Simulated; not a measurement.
# Pt3Sb, LDA: a self-consistent calculation at fixed positions

Program: an electronic-structure code (development build), plane waves with its own PAW datasets. The cell is a known structure type with other elements put in, then strained and with its atoms displaced. It was generated, and needn't be a real material.

## Input

Lengths are in Å, energies in eV and positions fractional. Keys for the starting density, mixing and convergence are left out.

```yaml
crystal:
  lattice:
    - [3.965035, -0.099379, -0.136824]
    - [-0.099379, 3.989459, -0.061779]
    - [-0.136824, -0.061779, 4.238496]
  atoms:
    - { symbol: Pt, position: [0.992833, 0.507501, 0.507418] }
    - { symbol: Pt, position: [0.487457, 0.987646, 0.476048] }
    - { symbol: Pt, position: [0.487051, 0.478541, 0.999771] }
    - { symbol: Sb, position: [0.013174, 0.999357, 0.988819] }
kpoints:
  mp_grid: { grid: [5, 5, 4], shift: [0.5, 0.0, 0.5] }
magnetization:
  spin_polarized: false
scf:
  occupations: { method: cold, width: 0.1326 }
  lower_state_search: "off"
hamiltonian:
  pseudopotentials: { kind: paw }
  xc: lda
basis:
  ecutwfc: 420
```

## Result

- Free energy: -43071.0366 eV per cell, -10767.7591 eV per atom (its zero depends on the PAW datasets)
- Energy extrapolated to zero smearing: -43071.0354 eV per cell
- Valence electrons: 69
- k-points at the start of the run: 50
- Spin: not polarised

Electrons near each atom are the smooth valence density's integral over a sphere (radii in Å: Pt 1.40, Sb 1.40). The spheres may overlap, only waves up to 11 Å⁻¹ are summed, and the values aren't ionic charges.

| Atom | Electrons |
|---|---|
| Pt 1 | 17.04 |
| Pt 2 | 17.05 |
| Pt 3 | 17.08 |
| Sb 4 | 13.21 |

Long-wave Fourier components of the smooth valence density, as its integral over the cell times exp(-iG·r), in electrons:

| h k l | d, Å | Re | Im |
|---|---|---|---|
| 0 0 1 | 4.230 | -2.60 | -0.63 |
| 0 1 0 | 3.984 | -2.58 | -0.09 |
| 1 0 0 | 3.955 | -2.61 | -2.43 |
| 1 0 -1 | 2.992 | -2.08 | -4.00 |
| 0 1 -1 | 2.949 | -1.88 | -1.23 |
| 1 -1 0 | 2.882 | -1.91 | -2.29 |
| 0 1 1 | 2.854 | -1.61 | -4.13 |
| 1 0 1 | 2.796 | -2.09 | 1.39 |
| 1 1 0 | 2.737 | -1.90 | -0.02 |
| 1 -1 -1 | 2.411 | 32.4 | -1.67 |
| 1 1 -1 | 2.374 | 31.7 | 1.16 |
| 1 -1 1 | 2.353 | 31.6 | 1.08 |
| 1 1 1 | 2.228 | 28.9 | 3.54 |
| 0 0 2 | 2.115 | 26.8 | 2.32 |

This state isn't known to be the ground state.
